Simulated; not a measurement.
# La4Ni2O4P2Br2, a composed functional: a self-consistent calculation at fixed positions

Program: an electronic-structure code (development build), plane waves with its own PAW datasets. The cell is a stack of two films. It was generated, and needn't be a real material.

## Input

Lengths are in Å, energies in eV and positions fractional. Keys for the starting density, mixing and convergence are left out.

```yaml
crystal:
  lattice:
    - [7.708673, -0.057932, 7.7e-05]
    - [-0.030696, 4.162972, -0.021325]
    - [8.7e-05, -0.045349, 8.787686]
  atoms:
    - { symbol: La, position: [0.996616, 0.448724, 0.378038] }
    - { symbol: La, position: [0.685656, 0.914458, 0.13003] }
    - { symbol: Ni, position: [0.330435, 0.95186, 0.364385] }
    - { symbol: Ni, position: [0.33478, 0.447443, 0.126744] }
    - { symbol: O, position: [0.82752, 0.917364, 0.360819] }
    - { symbol: O, position: [0.826849, 0.433622, 0.116072] }
    - { symbol: P, position: [0.455315, 0.414408, 0.357888] }
    - { symbol: P, position: [0.214233, 0.945034, 0.125576] }
    - { symbol: La, position: [0.092842, 0.424469, 0.864666] }
    - { symbol: La, position: [0.798886, 0.910583, 0.637736] }
    - { symbol: O, position: [0.954872, 0.433705, 0.635467] }
    - { symbol: O, position: [0.93794, 0.919017, 0.863362] }
    - { symbol: Br, position: [0.559922, 0.458111, 0.875445] }
    - { symbol: Br, position: [0.304898, 0.932998, 0.649601] }
kpoints:
  mp_grid: { grid: [3, 4, 2], shift: [0.0, 0.5, 0.0] }
magnetization:
  spin_polarized: false
scf:
  occupations: { method: fermi_dirac, width: 0.1049 }
  lower_state_search: "off"
hamiltonian:
  pseudopotentials: { kind: paw }
  xc: { exchange: { slater: 0.57, b88: 0.43 }, correlation: lyp }
basis:
  ecutwfc: 420
```

## Result

- Free energy: -45194.0703 eV per cell, -3228.1479 eV per atom (its zero depends on the PAW datasets)
- Energy extrapolated to zero smearing: -45193.9614 eV per cell
- Valence electrons: 128
- k-points at the start of the run: 12
- Spin: not polarised

Electrons near each atom are the smooth valence density's integral over a sphere (radii in Å: La 1.40, Ni 1.38, O 0.95, P 1.39, Br 1.40). The spheres may overlap, only waves up to 11 Å⁻¹ are summed, and the values aren't ionic charges.

| Atom | Electrons |
|---|---|
| La 1 | 8.24 |
| La 2 | 8.25 |
| Ni 3 | 17.84 |
| Ni 4 | 17.86 |
| O 5 | 5.66 |
| O 6 | 5.59 |
| P 7 | 4.59 |
| P 8 | 4.58 |
| La 9 | 8.23 |
| La 10 | 8.30 |
| O 11 | 5.73 |
| O 12 | 5.64 |
| Br 13 | 6.09 |
| Br 14 | 6.09 |

Long-wave Fourier components of the smooth valence density, as its integral over the cell times exp(-iG·r), in electrons:

| h k l | d, Å | Re | Im |
|---|---|---|---|
| 0 0 1 | 8.787 | 2.30 | -21.3 |
| 1 0 0 | 7.708 | 4.30 | -12.3 |
| 1 0 -1 | 5.795 | 9.24 | -16.8 |
| 1 0 1 | 5.794 | -19.5 | 17.2 |
| 0 0 2 | 4.394 | -8.53 | -0.03 |
| 0 1 0 | 4.162 | -1.22 | 2.30 |
| 2 0 0 | 3.854 | -14.1 | 35.1 |
| 1 0 -2 | 3.817 | -5.93 | -3.57 |
| 1 0 2 | 3.817 | 5.97 | 7.27 |
| 0 1 -1 | 3.777 | -20.2 | -6.32 |
| 0 1 1 | 3.747 | -21.0 | -7.83 |
| 1 -1 0 | 3.686 | 0.60 | 5.79 |
| 1 1 0 | 3.640 | -9.95 | 3.23 |
| 2 0 -1 | 3.530 | -20.3 | -28.4 |

This state isn't known to be the ground state.
